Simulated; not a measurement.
# Ir2O6Bi2, r2SCAN +U: a self-consistent calculation at fixed positions

Program: an electronic-structure code (development build), plane waves with its own PAW datasets. The cell is a known structure type with other elements put in, at an estimated volume. It was generated, and needn't be a real material.

## Input

Lengths are in Å, energies in eV and positions fractional. Keys for the starting density, mixing and convergence are left out.

```yaml
crystal:
  lattice:
    - [0.0, 4.07649941, 4.07649941]
    - [4.07649941, 0.0, 4.07649941]
    - [4.07649941, 4.07649941, 0.0]
  atoms:
    - { symbol: Ir, position: [0.0, 0.0, 0.0], spin: 4.0 }
    - { symbol: Ir, position: [0.5, 0.5, 0.5], spin: 4.0 }
    - { symbol: O, position: [0.75, 0.25, 0.25] }
    - { symbol: O, position: [0.25, 0.75, 0.75] }
    - { symbol: O, position: [0.25, 0.75, 0.25] }
    - { symbol: O, position: [0.75, 0.25, 0.75] }
    - { symbol: O, position: [0.25, 0.25, 0.75] }
    - { symbol: O, position: [0.75, 0.75, 0.25] }
    - { symbol: Bi, position: [0.25, 0.25, 0.25] }
    - { symbol: Bi, position: [0.75, 0.75, 0.75] }
kpoints:
  mp_grid: { grid: [4, 4, 4], shift: [0.0, 0.0, 0.0] }
magnetization:
  spin_polarized: true
scf:
  occupations: { method: fermi_dirac }
hamiltonian:
  pseudopotentials: { kind: paw }
  xc: r2scan
  hubbard:
    projectors: all-electron-ortho-atomic
    sites: [{ species: Ir, l: d, u_eff: 2.62 }]
basis:
  ecutwfc: 500
```

## Result

- Free energy: -52117.6317 eV per cell, -5211.7632 eV per atom (its zero depends on the PAW datasets)
- Energy extrapolated to zero smearing: -52117.6160 eV per cell
- Valence electrons: 100
- k-points at the start of the run: 8
- Spin: collinear, with every site's spin moment under 0.01 μB

Electrons near each atom are the smooth valence density's integral over a sphere (radii in Å: Ir 1.40, O 0.95, Bi 1.40). The spheres may overlap, only waves up to 11 Å⁻¹ are summed, and the values aren't ionic charges.

| Atom | Electrons |
|---|---|
| Ir 1 | 16.30 |
| Ir 2 | 16.30 |
| O 3 | 5.67 |
| O 4 | 5.67 |
| O 5 | 5.67 |
| O 6 | 5.67 |
| O 7 | 5.67 |
| O 8 | 5.67 |
| Bi 9 | 12.31 |
| Bi 10 | 12.31 |

Long-wave Fourier components of the smooth valence density, as its integral over the cell times exp(-iG·r), in electrons:

| h k l | d, Å | Re | Im |
|---|---|---|---|
| 0 1 1 | 4.077 | 15.0 | 0.00 |
| 1 0 1 | 4.077 | 15.0 | 0.00 |
| 1 1 0 | 4.077 | 15.0 | 0.00 |
| 0 1 -1 | 2.882 | 25.1 | 0.00 |
| 1 0 -1 | 2.882 | 25.1 | 0.00 |
| 1 1 2 | 2.882 | 25.1 | 0.00 |
| 1 -1 0 | 2.882 | 25.1 | 0.00 |
| 1 2 1 | 2.882 | 25.1 | 0.00 |
| 2 1 1 | 2.882 | 25.1 | 0.00 |
| 0 0 2 | 2.354 | -18.6 | 0.00 |
| 0 2 0 | 2.354 | -18.6 | 0.00 |
| 2 0 0 | 2.354 | -18.6 | 0.00 |
| 2 2 2 | 2.354 | -18.6 | 0.00 |
| 0 2 2 | 2.038 | 39.4 | 0.00 |

This state isn't known to be the ground state.
